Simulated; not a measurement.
# CdTm, r2SCAN +U: a self-consistent calculation at fixed positions

Program: an electronic-structure code (development build), plane waves with its own PAW datasets. The cell is a known structure type with other elements put in, then strained and with its atoms displaced. It was generated, and needn't be a real material.

## Input

Lengths are in Å, energies in eV and positions fractional. Keys for the starting density, mixing and convergence are left out.

```yaml
crystal:
  lattice:
    - [3.589391, -0.026816, -0.044679]
    - [-0.026816, 3.771238, 0.147527]
    - [-0.044679, 0.147527, 3.830844]
  atoms:
    - { symbol: Cd, position: [0.968797, 0.967964, 0.97969], spin: 0.0 }
    - { symbol: Tm, position: [0.489953, 0.517325, 0.492896], spin: 2.0 }
kpoints:
  mp_grid: { grid: [5, 5, 5], shift: [0.0, 0.0, 0.0] }
magnetization:
  spin_polarized: true
scf:
  occupations: { method: fermi_dirac }
hamiltonian:
  pseudopotentials: { kind: paw }
  xc: r2scan
  hubbard:
    projectors: all-electron-ortho-atomic
    sites: [{ species: Tm, l: f, u_eff: 5.85 }]
basis:
  ecutwfc: 500
```

## Result

- Free energy: -21191.1023 eV per cell, -10595.5511 eV per atom (its zero depends on the PAW datasets)
- Energy extrapolated to zero smearing: -21191.0853 eV per cell
- Valence electrons: 43
- k-points at the start of the run: 63
- Spin: collinear
- Total spin moment of the cell: about 1.1 μB

Electrons near each atom are the smooth valence density's integral over a sphere (radii in Å: Cd 1.40, Tm 1.40). The spheres may overlap, only waves up to 11 Å⁻¹ are summed, and the values aren't ionic charges. The spin moments are the program's own, from other spheres that don't overlap.

| Atom | Electrons | Spin moment, μB |
|---|---|---|
| Cd 1 | 18.86 | 0.00 |
| Tm 2 | 20.93 | 1.06 |

Eigenvalues of the Hubbard occupation matrices (spin up; spin down):

- Tm 2 4f: 0.99 1.00 1.00 1.00 1.00 1.00 1.00; 0.00 0.98 0.98 0.99 0.99 1.00 1.00

Long-wave Fourier components of the smooth valence density, as its integral over the cell times exp(-iG·r), in electrons:

| h k l | d, Å | Re | Im |
|---|---|---|---|
| 0 0 1 | 3.821 | -2.44 | 1.18 |
| 0 1 0 | 3.763 | -2.54 | 5.01 |
| 1 0 0 | 3.588 | -2.59 | 1.84 |
| 0 1 1 | 2.791 | 27.2 | 3.15 |
| 1 0 -1 | 2.647 | 26.9 | 1.12 |
| 1 -1 0 | 2.614 | 26.5 | 2.44 |
| 1 0 1 | 2.586 | 25.8 | 5.37 |
| 0 1 -1 | 2.583 | 26.2 | -1.33 |
| 1 1 0 | 2.580 | 25.5 | 3.97 |
| 1 -1 -1 | 2.232 | -2.69 | -3.04 |
| 1 1 1 | 2.175 | -4.06 | 5.08 |
| 1 1 -1 | 2.103 | -2.99 | 3.72 |
| 1 -1 1 | 2.090 | -2.46 | -1.47 |
| 0 0 2 | 1.911 | 19.6 | 3.20 |

This state isn't known to be the ground state. An open f shell has many self-consistent states, and a run often ends in a higher one.
